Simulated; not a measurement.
# Rh6O8, a composed functional: a self-consistent calculation at fixed positions

Program: an electronic-structure code (development build), plane waves with its own PAW datasets. The cell is a known structure type with other elements put in, at an estimated volume. It was generated, and needn't be a real material.

## Input

Lengths are in Å, energies in eV and positions fractional. Keys for the starting density, mixing and convergence are left out.

```yaml
crystal:
  lattice:
    - [0.0, 0.0, 2.78000011]
    - [0.0, -9.35339513, 0.0]
    - [4.69390799, 0.0, 1.39000055]
  atoms:
    - { symbol: Rh, position: [0.625, 0.75, 0.75] }
    - { symbol: Rh, position: [0.375, 0.25, 0.25] }
    - { symbol: Rh, position: [0.865, 0.913, 0.27] }
    - { symbol: Rh, position: [0.135, 0.087, 0.73] }
    - { symbol: Rh, position: [0.865, 0.587, 0.27] }
    - { symbol: Rh, position: [0.135, 0.413, 0.73] }
    - { symbol: O, position: [0.995, 0.75, 0.01] }
    - { symbol: O, position: [0.005, 0.25, 0.99] }
    - { symbol: O, position: [0.786, 0.395, 0.428] }
    - { symbol: O, position: [0.214, 0.605, 0.572] }
    - { symbol: O, position: [0.786, 0.105, 0.428] }
    - { symbol: O, position: [0.214, 0.895, 0.572] }
    - { symbol: O, position: [0.5, 0.0, 0.0] }
    - { symbol: O, position: [0.5, 0.5, 0.0] }
kpoints:
  mp_grid: { grid: [7, 2, 4], shift: [0.5, 0.5, 0.5] }
magnetization:
  spin_polarized: false
scf:
  occupations: { method: fermi_dirac }
  lower_state_search: "off"
hamiltonian:
  pseudopotentials: { kind: paw }
  xc: { exchange: rpbe, correlation: lda }
basis:
  ecutwfc: 420
```

## Result

- Free energy: -43353.6348 eV per cell, -3096.6882 eV per atom (its zero depends on the PAW datasets)
- Energy extrapolated to zero smearing: -43353.5062 eV per cell
- Valence electrons: 150
- k-points at the start of the run: 14
- Spin: not polarised

Electrons near each atom are the smooth valence density's integral over a sphere (radii in Å: Rh 1.40, O 0.95). The spheres may overlap, only waves up to 11 Å⁻¹ are summed, and the values aren't ionic charges.

| Atom | Electrons |
|---|---|
| Rh 1 | 17.22 |
| Rh 2 | 17.22 |
| Rh 3 | 17.16 |
| Rh 4 | 17.16 |
| Rh 5 | 17.16 |
| Rh 6 | 17.16 |
| O 7 | 6.00 |
| O 8 | 6.00 |
| O 9 | 5.88 |
| O 10 | 5.88 |
| O 11 | 5.88 |
| O 12 | 5.88 |
| O 13 | 5.81 |
| O 14 | 5.81 |

Long-wave Fourier components of the smooth valence density, as its integral over the cell times exp(-iG·r), in electrons:

| h k l | d, Å | Re | Im |
|---|---|---|---|
| 0 0 1 | 4.694 | -4.72 | 0.00 |
| 0 2 0 | 4.677 | 3.09 | 0.00 |
| 0 1 1 | 4.195 | -4.05 | 0.00 |
| 0 1 -1 | 4.195 | 4.05 | 0.00 |
| 0 2 1 | 3.313 | -6.64 | 0.00 |
| 0 2 -1 | 3.313 | -6.64 | 0.00 |
| 1 0 0 | 2.666 | 15.2 | 0.00 |
| 1 0 1 | 2.666 | 15.2 | 0.00 |
| 0 3 1 | 2.597 | 48.8 | 0.00 |
| 0 3 -1 | 2.597 | -48.8 | 0.00 |
| 1 1 0 | 2.563 | -18.5 | 0.00 |
| 1 1 1 | 2.563 | 18.5 | 0.00 |
| 1 -1 0 | 2.563 | 18.5 | 0.00 |
| 1 -1 1 | 2.563 | -18.5 | 0.00 |

This state isn't known to be the ground state.
